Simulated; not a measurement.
# PClBa2, a composed functional: a self-consistent calculation at fixed positions

Program: an electronic-structure code (development build), plane waves with its own PAW datasets. The cell is strained, with displaced atoms. It was generated, and needn't be a real material.

## Input

Lengths are in Å, energies in eV and positions fractional. Keys for the starting density, mixing and convergence are left out.

```yaml
crystal:
  lattice:
    - [2.366989, 4.055037, 0.042692]
    - [-2.288614, 4.009787, -0.003142]
    - [-2.239817, 1.358835, 7.617404]
  atoms:
    - { symbol: P, position: [0.561469, 0.993192, 0.475871] }
    - { symbol: Cl, position: [0.9087, 0.096266, 0.010788] }
    - { symbol: Ba, position: [0.112489, 0.572107, 0.684007] }
    - { symbol: Ba, position: [0.716178, 0.527158, 0.238306] }
kpoints:
  mp_grid: { grid: [5, 5, 3], shift: [0.5, 0.5, 0.5] }
magnetization:
  spin_polarized: false
scf:
  occupations: { method: fermi_dirac, width: 0.0159 }
  lower_state_search: "off"
hamiltonian:
  pseudopotentials: { kind: paw }
  xc: { exchange: slater, correlation: lyp }
basis:
  ecutwfc: 420
```

## Result

- Free energy: -13165.0889 eV per cell, -3291.2722 eV per atom (its zero depends on the PAW datasets)
- Energy extrapolated to zero smearing: -13165.0889 eV per cell
- Valence electrons: 32
- k-points at the start of the run: 38
- Spin: not polarised

Electrons near each atom are the smooth valence density's integral over a sphere (radii in Å: P 1.39, Cl 1.28, Ba 1.40). The spheres may overlap, only waves up to 11 Å⁻¹ are summed, and the values aren't ionic charges.

| Atom | Electrons |
|---|---|
| P 1 | 4.50 |
| Cl 2 | 6.15 |
| Ba 3 | 7.45 |
| Ba 4 | 7.36 |

Long-wave Fourier components of the smooth valence density, as its integral over the cell times exp(-iG·r), in electrons:

| h k l | d, Å | Re | Im |
|---|---|---|---|
| 0 0 1 | 7.632 | -0.91 | -1.80 |
| 1 0 0 | 4.018 | 4.04 | 5.54 |
| 1 1 0 | 3.964 | 0.09 | 0.50 |
| 0 1 1 | 3.930 | 1.10 | -3.63 |
| 0 0 2 | 3.816 | -0.95 | -4.16 |
| 1 1 1 | 3.814 | -0.84 | -5.21 |
| 1 0 -1 | 3.805 | -3.14 | -1.48 |
| 0 1 0 | 3.788 | -2.62 | 0.43 |
| 1 0 1 | 3.349 | 11.0 | 6.39 |
| 1 1 -1 | 3.281 | 13.9 | -1.09 |
| 0 1 2 | 3.259 | 12.6 | -0.54 |
| 1 1 2 | 3.040 | 4.33 | 1.74 |
| 0 1 -1 | 3.030 | 3.00 | -2.77 |
| 1 0 -2 | 3.008 | 1.34 | 3.48 |

This state isn't known to be the ground state.
